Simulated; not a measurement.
# As2Mn2Rb2, r2SCAN: a self-consistent calculation at fixed positions

Program: an electronic-structure code (development build), plane waves with its own PAW datasets. The cell is disordered. It was generated, and needn't be a real material.

## Input

Lengths are in Å, energies in eV and positions fractional. Keys for the starting density, mixing and convergence are left out.

```yaml
crystal:
  lattice:
    - [5.339967, -0.44394, -0.198861]
    - [-0.606089, 6.055256, -0.93291]
    - [1.022631, 0.246979, 5.195513]
  atoms:
    - { symbol: As, position: [0.702425, 0.503069, 0.347335] }
    - { symbol: As, position: [0.245539, 0.479485, 0.372432] }
    - { symbol: Mn, position: [0.124778, 0.359926, 0.835054] }
    - { symbol: Mn, position: [0.909643, 0.164989, 0.265563] }
    - { symbol: Rb, position: [0.348526, 0.978956, 0.410864] }
    - { symbol: Rb, position: [0.756857, 0.81307, 0.823976] }
kpoints:
  mp_grid: { grid: [4, 3, 4], shift: [0.0, 0.5, 0.5] }
magnetization:
  spin_polarized: false
scf:
  occupations: { method: fermi_dirac, width: 0.0618 }
  lower_state_search: "off"
hamiltonian:
  pseudopotentials: { kind: paw }
  xc: r2scan
basis:
  ecutwfc: 500
```

## Result

- Free energy: -24085.0579 eV per cell, -4014.1763 eV per atom (its zero depends on the PAW datasets)
- Energy extrapolated to zero smearing: -24085.0138 eV per cell
- Valence electrons: 78
- k-points at the start of the run: 24
- Spin: not polarised

Electrons near each atom are the smooth valence density's integral over a sphere (radii in Å: As 1.40, Mn 1.40, Rb 1.40). The spheres may overlap, only waves up to 11 Å⁻¹ are summed, and the values aren't ionic charges.

| Atom | Electrons |
|---|---|
| As 1 | 14.05 |
| As 2 | 14.17 |
| Mn 3 | 13.95 |
| Mn 4 | 14.28 |
| Rb 5 | 7.54 |
| Rb 6 | 7.51 |

Long-wave Fourier components of the smooth valence density, as the integral over the cell of the density times exp(-iG·r), in electrons:

| h k l | d, Å | Re | Im |
|---|---|---|---|
| 0 1 0 | 6.034 | -18.8 | -16.2 |
| 1 0 0 | 5.233 | 13.4 | -1.50 |
| 0 0 1 | 5.214 | -13.7 | -19.3 |
| 1 -1 0 | 4.305 | 7.36 | 22.9 |
| 0 1 -1 | 4.151 | 14.4 | -5.71 |
| 1 0 1 | 3.969 | 15.0 | 4.87 |
| 0 1 1 | 3.767 | -0.49 | 3.14 |
| 1 1 0 | 3.676 | -6.85 | -8.60 |
| 1 -1 1 | 3.659 | 0.27 | 10.9 |
| 1 0 -1 | 3.469 | 0.29 | 0.96 |
| 1 -1 -1 | 3.061 | 4.52 | 3.05 |
| 1 1 1 | 3.054 | -15.0 | -19.2 |
| 0 2 0 | 3.017 | 13.5 | 7.09 |
| 1 1 -1 | 2.957 | 1.39 | 23.7 |

This state isn't known to be the ground state. Spin polarisation was switched off, and a magnetic state may lie much lower.
